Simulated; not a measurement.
# PrCu2Ti, a composed functional: a self-consistent calculation at fixed positions

Program: an electronic-structure code (development build), plane waves with its own PAW datasets. The cell is a known structure type with other elements put in, then strained and with its atoms displaced. It was generated, and needn't be a real material.

## Input

Lengths are in Å, energies in eV and positions fractional. Keys for the starting density, mixing and convergence are left out.

```yaml
crystal:
  lattice:
    - [-0.141718, 3.28453, 3.235808]
    - [3.177407, -0.067566, 3.161656]
    - [3.202142, 3.235113, -0.092302]
  atoms:
    - { symbol: Pr, position: [0.462483, 0.549393, 0.462496] }
    - { symbol: Cu, position: [0.250828, 0.270028, 0.259458] }
    - { symbol: Cu, position: [0.74739, 0.731899, 0.77212] }
    - { symbol: Ti, position: [0.009854, 0.005134, 0.963077] }
kpoints:
  mp_grid: { grid: [5, 5, 5], shift: [0.5, 0.0, 0.0] }
magnetization:
  spin_polarized: false
scf:
  occupations: { method: fermi_dirac, width: 0.0692 }
  lower_state_search: "off"
hamiltonian:
  pseudopotentials: { kind: paw }
  xc: { exchange: { b88: 0.12, pbe: 0.88 }, correlation: lyp }
basis:
  ecutwfc: 420
```

## Result

- Free energy: -22684.3292 eV per cell, -5671.0823 eV per atom (its zero depends on the PAW datasets)
- Energy extrapolated to zero smearing: -22684.2054 eV per cell
- Valence electrons: 63
- k-points at the start of the run: 63
- Spin: not polarised

Electrons near each atom are the smooth valence density's integral over a sphere (radii in Å: Pr 1.40, Cu 1.40, Ti 1.40). The spheres may overlap, only waves up to 11 Å⁻¹ are summed, and the values aren't ionic charges.

| Atom | Electrons |
|---|---|
| Pr 1 | 10.71 |
| Cu 2 | 18.73 |
| Cu 3 | 18.69 |
| Ti 4 | 10.81 |

Long-wave Fourier components of the smooth valence density, as its integral over the cell times exp(-iG·r), in electrons:

| h k l | d, Å | Re | Im |
|---|---|---|---|
| 1 0 0 | 3.873 | 0.90 | -2.34 |
| 0 0 1 | 3.797 | 2.35 | 0.10 |
| 0 1 0 | 3.756 | -2.33 | 2.02 |
| 1 1 1 | 3.655 | 4.07 | -0.28 |
| 1 0 1 | 3.292 | -16.9 | 7.10 |
| 0 1 1 | 3.256 | -16.1 | 4.28 |
| 1 1 0 | 3.242 | -16.0 | -1.19 |
| 1 0 -1 | 2.358 | 34.6 | 0.98 |
| 1 -1 0 | 2.358 | 34.3 | 2.01 |
| 0 1 -1 | 2.318 | 33.3 | -0.99 |
| 2 1 1 | 2.302 | 33.7 | -0.59 |
| 1 1 2 | 2.274 | 32.7 | -1.61 |
| 1 2 1 | 2.240 | 32.7 | -2.45 |
| 1 -1 -1 | 2.012 | 0.83 | -2.20 |

This state isn't known to be the ground state.
